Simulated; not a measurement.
# Sr2MoOsN6, revPBE: a self-consistent calculation at fixed positions

Program: an electronic-structure code (development build), plane waves with its own PAW datasets. The cell is a known structure type with other elements put in, at an estimated volume. It was generated, and needn't be a real material.

## Input

Lengths are in Å, energies in eV and positions fractional. Keys for the starting density, mixing and convergence are left out.

```yaml
crystal:
  lattice:
    - [0.0, 5.730941, 0.0]
    - [5.730941, 0.0, 0.0]
    - [2.86547, 2.86547, -4.065977]
  atoms:
    - { symbol: Sr, position: [0.75, 0.25, 0.5] }
    - { symbol: Sr, position: [0.25, 0.75, 0.5] }
    - { symbol: Mo, position: [0.5, 0.5, 0.0] }
    - { symbol: Os, position: [0.0, 0.0, 0.0] }
    - { symbol: "N", position: [0.235, 0.235, 0.53] }
    - { symbol: "N", position: [0.765, 0.765, 0.47] }
    - { symbol: "N", position: [0.248, 0.248, 0.0] }
    - { symbol: "N", position: [0.248, 0.752, 0.0] }
    - { symbol: "N", position: [0.752, 0.752, 0.0] }
    - { symbol: "N", position: [0.752, 0.248, 0.0] }
kpoints:
  mp_grid: { grid: [4, 4, 5], shift: [0.5, 0.5, 0.0] }
magnetization:
  spin_polarized: false
scf:
  occupations: { method: fermi_dirac }
  lower_state_search: "off"
hamiltonian:
  pseudopotentials: { kind: paw }
  xc: revpbe
total_charge: -1
basis:
  ecutwfc: 420
```

## Result

- Free energy: -25753.5063 eV per cell, -2575.3506 eV per atom (its zero depends on the PAW datasets)
- Energy extrapolated to zero smearing: -25753.4327 eV per cell
- Valence electrons: 81
- k-points at the start of the run: 26
- Spin: not polarised

Electrons near each atom are the smooth valence density's integral over a sphere (radii in Å: Sr 1.40, Mo 1.40, Os 1.40, N 1.02). The spheres may overlap, only waves up to 11 Å⁻¹ are summed, and the values aren't ionic charges.

| Atom | Electrons |
|---|---|
| Sr 1 | 8.10 |
| Sr 2 | 8.10 |
| Mo 3 | 13.08 |
| Os 4 | 15.75 |
| N 5 | 4.92 |
| N 6 | 4.92 |
| N 7 | 4.90 |
| N 8 | 4.90 |
| N 9 | 4.90 |
| N 10 | 4.90 |

Long-wave Fourier components of the smooth valence density, as its integral over the cell times exp(-iG·r), in electrons:

| h k l | d, Å | Re | Im |
|---|---|---|---|
| 0 1 0 | 4.684 | 2.68 | 0.00 |
| 1 0 0 | 4.684 | 2.68 | 0.00 |
| 0 1 1 | 4.684 | 2.68 | 0.00 |
| 1 0 1 | 4.684 | 2.68 | 0.00 |
| 0 0 1 | 4.066 | 17.0 | 0.00 |
| 1 1 1 | 4.052 | 16.8 | 0.00 |
| 1 -1 0 | 4.052 | 16.8 | 0.00 |
| 1 1 0 | 2.870 | 17.9 | 0.00 |
| 1 -1 1 | 2.870 | 17.9 | 0.00 |
| 1 -1 -1 | 2.870 | 17.9 | 0.00 |
| 1 1 2 | 2.870 | 17.9 | 0.00 |
| 0 2 1 | 2.865 | 17.7 | 0.00 |
| 2 0 1 | 2.865 | 17.7 | 0.00 |
| 0 1 -1 | 2.450 | -0.41 | 0.00 |

This state isn't known to be the ground state.
